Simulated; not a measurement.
# Sn2Sr2Re2, a composed functional: a self-consistent calculation at fixed positions

Program: an electronic-structure code (development build), plane waves with its own PAW datasets. The cell is a known structure type with other elements put in, at an estimated volume. It was generated, and needn't be a real material.

## Input

Lengths are in Å, energies in eV and positions fractional. Keys for the starting density, mixing and convergence are left out.

```yaml
crystal:
  lattice:
    - [4.559007, 0.0, 0.0]
    - [0.0, 4.559007, 0.0]
    - [0.0, 0.0, 7.791758]
  atoms:
    - { symbol: Sn, position: [0.0, 0.0, 0.0] }
    - { symbol: Sn, position: [0.5, 0.5, 0.0] }
    - { symbol: Sr, position: [0.5, 0.0, 0.6665] }
    - { symbol: Sr, position: [0.0, 0.5, 0.3335] }
    - { symbol: Re, position: [0.5, 0.0, 0.2056] }
    - { symbol: Re, position: [0.0, 0.5, 0.7944] }
kpoints:
  mp_grid: { grid: [4, 4, 3], shift: [0.0, 0.0, 0.0] }
magnetization:
  spin_polarized: false
scf:
  occupations: { method: gaussian, width: 0.1109 }
  lower_state_search: "off"
hamiltonian:
  pseudopotentials: { kind: paw }
  xc: { exchange: r2scan, correlation: pbesol }
basis:
  ecutwfc: 500
```

## Result

- Free energy: -41002.1535 eV per cell, -6833.6922 eV per atom (its zero depends on the PAW datasets)
- Energy extrapolated to zero smearing: -41002.1203 eV per cell
- Valence electrons: 78
- k-points at the start of the run: 12
- Spin: not polarised

Electrons near each atom are the smooth valence density's integral over a sphere (radii in Å: Sn 1.40, Sr 1.40, Re 1.40). The spheres may overlap, only waves up to 11 Å⁻¹ are summed, and the values aren't ionic charges.

| Atom | Electrons |
|---|---|
| Sn 1 | 12.42 |
| Sn 2 | 12.42 |
| Sr 3 | 8.05 |
| Sr 4 | 8.05 |
| Re 5 | 13.57 |
| Re 6 | 13.57 |

Long-wave Fourier components of the smooth valence density, as its integral over the cell times exp(-iG·r), in electrons:

| h k l | d, Å | Re | Im |
|---|---|---|---|
| 0 0 1 | 7.792 | 24.4 | 0.00 |
| 0 1 1 | 3.935 | 0.00 | -9.77 |
| 0 1 -1 | 3.935 | 0.00 | 9.77 |
| 1 0 1 | 3.935 | 0.00 | 9.77 |
| 1 0 -1 | 3.935 | 0.00 | -9.77 |
| 0 0 2 | 3.896 | -3.97 | 0.00 |
| 1 1 0 | 3.224 | -10.4 | 0.00 |
| 1 -1 0 | 3.224 | -10.4 | 0.00 |
| 1 1 1 | 2.979 | 16.3 | 0.00 |
| 1 1 -1 | 2.979 | 16.3 | 0.00 |
| 1 -1 1 | 2.979 | 16.3 | 0.00 |
| 1 -1 -1 | 2.979 | 16.3 | 0.00 |
| 0 1 2 | 2.962 | 0.00 | -16.6 |
| 0 1 -2 | 2.962 | 0.00 | 16.6 |

This state isn't known to be the ground state.
